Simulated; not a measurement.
# BaMg2Li2Si2, a composed functional: a self-consistent calculation at fixed positions

Program: an electronic-structure code (development build), plane waves with its own PAW datasets. The cell is strained, with displaced atoms. It was generated, and needn't be a real material.

## Input

Lengths are in Å, energies in eV and positions fractional. Keys for the starting density, mixing and convergence are left out.

```yaml
crystal:
  lattice:
    - [2.346556, 3.980722, -0.022988]
    - [-2.435018, 4.031795, -0.018039]
    - [-2.414917, 1.316021, 8.465318]
  atoms:
    - { symbol: Ba, position: [0.980312, 0.991969, 0.998023] }
    - { symbol: Mg, position: [0.832755, 0.282787, 0.598413] }
    - { symbol: Mg, position: [0.13844, 0.699644, 0.413775] }
    - { symbol: Li, position: [0.398191, 0.164051, 0.280816] }
    - { symbol: Li, position: [0.557007, 0.879858, 0.717578] }
    - { symbol: Si, position: [0.745032, 0.486857, 0.272953] }
    - { symbol: Si, position: [0.229866, 0.532268, 0.73225] }
kpoints:
  mp_grid: { grid: [3, 3, 1], shift: [0, 0, 0] }
magnetization:
  spin_polarized: false
scf:
  occupations: { method: fermi_dirac, width: 0.1093 }
hamiltonian:
  pseudopotentials: { kind: paw }
  xc: { exchange: pbesol, correlation: pbesol, exx: { coeff: 0.167 } }
basis:
  ecutwfc: 420
```

## Result

The hybrid ran on the mesh above. Its free energy and density were then corrected to a 5×5×2 mesh, by adding the change that a PBEsol run showed between the two meshes.

- Free energy: -11369.0070 eV per cell, -1624.1439 eV per atom (its zero depends on the PAW datasets)
- Valence electrons: 44
- k-points at the start of the run: 5
- Spin: not polarised

Electrons near each atom are the smooth valence density's integral over a sphere (radii in Å: Ba 1.40, Mg 1.40, Li 1.40, Si 1.40). The spheres may overlap, only waves up to 11 Å⁻¹ are summed, and the values aren't ionic charges.

| Atom | Electrons |
|---|---|
| Ba 1 | 7.35 |
| Mg 2 | 8.92 |
| Mg 3 | 8.91 |
| Li 4 | 2.71 |
| Li 5 | 2.71 |
| Si 6 | 3.15 |
| Si 7 | 3.17 |

Long-wave Fourier components of the smooth valence density, as its integral over the cell times exp(-iG·r), in electrons:

| h k l | d, Å | Re | Im |
|---|---|---|---|
| 0 0 1 | 8.469 | -9.21 | 0.70 |
| 0 0 2 | 4.235 | 3.41 | -0.24 |
| 0 1 1 | 4.089 | 13.4 | 1.04 |
| 1 0 0 | 4.011 | 10.7 | 0.95 |
| 1 1 0 | 3.963 | 11.6 | 2.36 |
| 0 1 0 | 3.945 | -0.42 | -0.09 |
| 1 0 -1 | 3.881 | 3.18 | 0.48 |
| 1 1 1 | 3.809 | 1.44 | 0.73 |
| 0 1 2 | 3.466 | -8.46 | 0.47 |
| 1 0 1 | 3.413 | -7.76 | -0.13 |
| 1 1 -1 | 3.404 | -7.65 | -1.85 |
| 0 1 -1 | 3.217 | 2.43 | -0.65 |
| 1 0 -2 | 3.186 | -0.83 | -0.51 |
| 1 1 2 | 3.130 | 0.26 | 0.30 |

This state isn't known to be the ground state.
